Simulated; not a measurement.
# Ba2CuClP2, revPBE: a self-consistent calculation at fixed positions

Program: an electronic-structure code (development build), plane waves with its own PAW datasets. The cell is a known structure type with other elements put in, at an estimated volume. It was generated, and needn't be a real material.

## Input

Lengths are in Å, energies in eV and positions fractional. Keys for the starting density, mixing and convergence are left out.

```yaml
crystal:
  lattice:
    - [4.478118, 0.0, 0.0]
    - [-2.239059, 3.87817, 0.0]
    - [-2.239059, 1.292723, 10.25716]
  atoms:
    - { symbol: Ba, position: [0.7475, 0.2525, 0.2425] }
    - { symbol: Ba, position: [0.2525, 0.7475, 0.7575] }
    - { symbol: Cu, position: [0.5, 0.5, 0.5] }
    - { symbol: Cl, position: [0.0, 0.0, 0.0] }
    - { symbol: P, position: [0.439, 0.561, 0.317] }
    - { symbol: P, position: [0.561, 0.439, 0.683] }
kpoints:
  mp_grid: { grid: [5, 5, 2], shift: [0.0, 0.0, 0.0] }
magnetization:
  spin_polarized: false
scf:
  occupations: { method: fermi_dirac, width: 0.0184 }
  lower_state_search: "off"
hamiltonian:
  pseudopotentials: { kind: paw }
  xc: revpbe
basis:
  ecutwfc: 420
```

## Result

- Free energy: -21141.0324 eV per cell, -3523.5054 eV per atom (its zero depends on the PAW datasets)
- Energy extrapolated to zero smearing: -21141.0308 eV per cell
- Valence electrons: 56
- k-points at the start of the run: 18
- Spin: not polarised

Electrons near each atom are the smooth valence density's integral over a sphere (radii in Å: Ba 1.40, Cu 1.40, Cl 1.28, P 1.39). The spheres may overlap, only waves up to 11 Å⁻¹ are summed, and the values aren't ionic charges.

| Atom | Electrons |
|---|---|
| Ba 1 | 7.55 |
| Ba 2 | 7.55 |
| Cu 3 | 19.46 |
| Cl 4 | 6.19 |
| P 5 | 5.34 |
| P 6 | 5.34 |

Long-wave Fourier components of the smooth valence density, as its integral over the cell times exp(-iG·r), in electrons:

| h k l | d, Å | Re | Im |
|---|---|---|---|
| 0 0 1 | 10.257 | -14.8 | 0.00 |
| 0 0 2 | 5.129 | 4.79 | 0.00 |
| 1 0 0 | 3.848 | -16.7 | 0.00 |
| 1 -1 -1 | 3.848 | -16.7 | 0.00 |
| 0 1 0 | 3.848 | -16.7 | 0.00 |
| 1 0 -1 | 3.760 | 14.8 | 0.00 |
| 1 -1 0 | 3.760 | 14.8 | 0.00 |
| 0 1 1 | 3.760 | 14.8 | 0.00 |
| 1 0 1 | 3.463 | 28.4 | 0.00 |
| 0 1 -1 | 3.463 | 28.4 | 0.00 |
| 1 -1 -2 | 3.463 | 28.4 | 0.00 |
| 0 0 3 | 3.419 | -7.77 | 0.00 |
| 0 1 2 | 3.281 | -10.1 | 0.00 |
| 1 0 -2 | 3.281 | -10.1 | 0.00 |

This state isn't known to be the ground state.
